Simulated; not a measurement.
# Cr2O8Tm2, PBE: a self-consistent calculation at fixed positions

Program: an electronic-structure code (development build), plane waves with its own PAW datasets. The cell is a known structure type with other elements put in, then strained and with its atoms displaced. It was generated, and needn't be a real material.

## Input

Lengths are in Å, energies in eV and positions fractional. Keys for the starting density, mixing and convergence are left out.

```yaml
crystal:
  lattice:
    - [-3.536094, 3.571237, 3.107032]
    - [3.567616, -3.564427, 3.134934]
    - [3.514026, 3.54236, -3.099344]
  atoms:
    - { symbol: Cr, position: [0.501654, 0.506291, 0.003441] }
    - { symbol: Cr, position: [0.231485, 0.738533, 0.496887] }
    - { symbol: O, position: [0.531253, 0.350275, 0.184781] }
    - { symbol: O, position: [0.105537, 0.404669, 0.310393] }
    - { symbol: O, position: [0.155665, 0.342854, 0.803709] }
    - { symbol: O, position: [0.090087, 0.786779, 0.693723] }
    - { symbol: O, position: [0.210839, 0.895845, 0.313679] }
    - { symbol: O, position: [0.645494, 0.462554, 0.808588] }
    - { symbol: O, position: [0.593223, 0.900253, 0.691632] }
    - { symbol: O, position: [0.649136, 0.834566, 0.18785] }
    - { symbol: Tm, position: [0.996846, 0.997449, 0.995763] }
    - { symbol: Tm, position: [0.741387, 0.241282, 0.491388] }
kpoints:
  mp_grid: { grid: [4, 4, 4], shift: [0.5, 0.0, 0.0] }
magnetization:
  spin_polarized: false
scf:
  occupations: { method: fermi_dirac }
  lower_state_search: "off"
hamiltonian:
  pseudopotentials: { kind: paw }
  xc: pbe
basis:
  ecutwfc: 420
```

## Result

- Free energy: -37127.1777 eV per cell, -3093.9315 eV per atom (its zero depends on the PAW datasets)
- Energy extrapolated to zero smearing: -37126.7779 eV per cell
- Valence electrons: 122
- k-points at the start of the run: 32
- Spin: not polarised

Electrons near each atom are the smooth valence density's integral over a sphere (radii in Å: Cr 1.40, O 0.95, Tm 1.40). The spheres may overlap, only waves up to 11 Å⁻¹ are summed, and the values aren't ionic charges.

| Atom | Electrons |
|---|---|
| Cr 1 | 17.27 |
| Cr 2 | 16.73 |
| O 3 | 5.78 |
| O 4 | 5.75 |
| O 5 | 5.73 |
| O 6 | 5.78 |
| O 7 | 5.77 |
| O 8 | 5.76 |
| O 9 | 5.68 |
| O 10 | 5.83 |
| Tm 11 | 20.94 |
| Tm 12 | 20.88 |

Long-wave Fourier components of the smooth valence density, as its integral over the cell times exp(-iG·r), in electrons:

| h k l | d, Å | Re | Im |
|---|---|---|---|
| 1 -1 0 | 5.034 | 1.25 | 0.22 |
| 0 0 1 | 5.003 | 0.04 | -0.64 |
| 0 1 0 | 4.706 | 4.68 | -3.75 |
| 1 0 0 | 4.697 | 4.82 | 4.96 |
| 0 1 -1 | 4.686 | 5.12 | 4.52 |
| 1 0 -1 | 4.659 | 3.80 | -5.12 |
| 1 -1 1 | 3.557 | 60.0 | 1.99 |
| 1 -1 -1 | 3.541 | 59.4 | -0.81 |
| 1 1 -1 | 3.121 | 0.38 | -2.43 |
| 1 -2 0 | 2.841 | -0.95 | -1.11 |
| 1 -2 1 | 2.841 | 0.86 | 0.94 |
| 2 -1 0 | 2.835 | -0.24 | -0.62 |
| 1 0 1 | 2.834 | 0.24 | 0.81 |
| 0 1 1 | 2.832 | -0.08 | 2.07 |

This state isn't known to be the ground state.
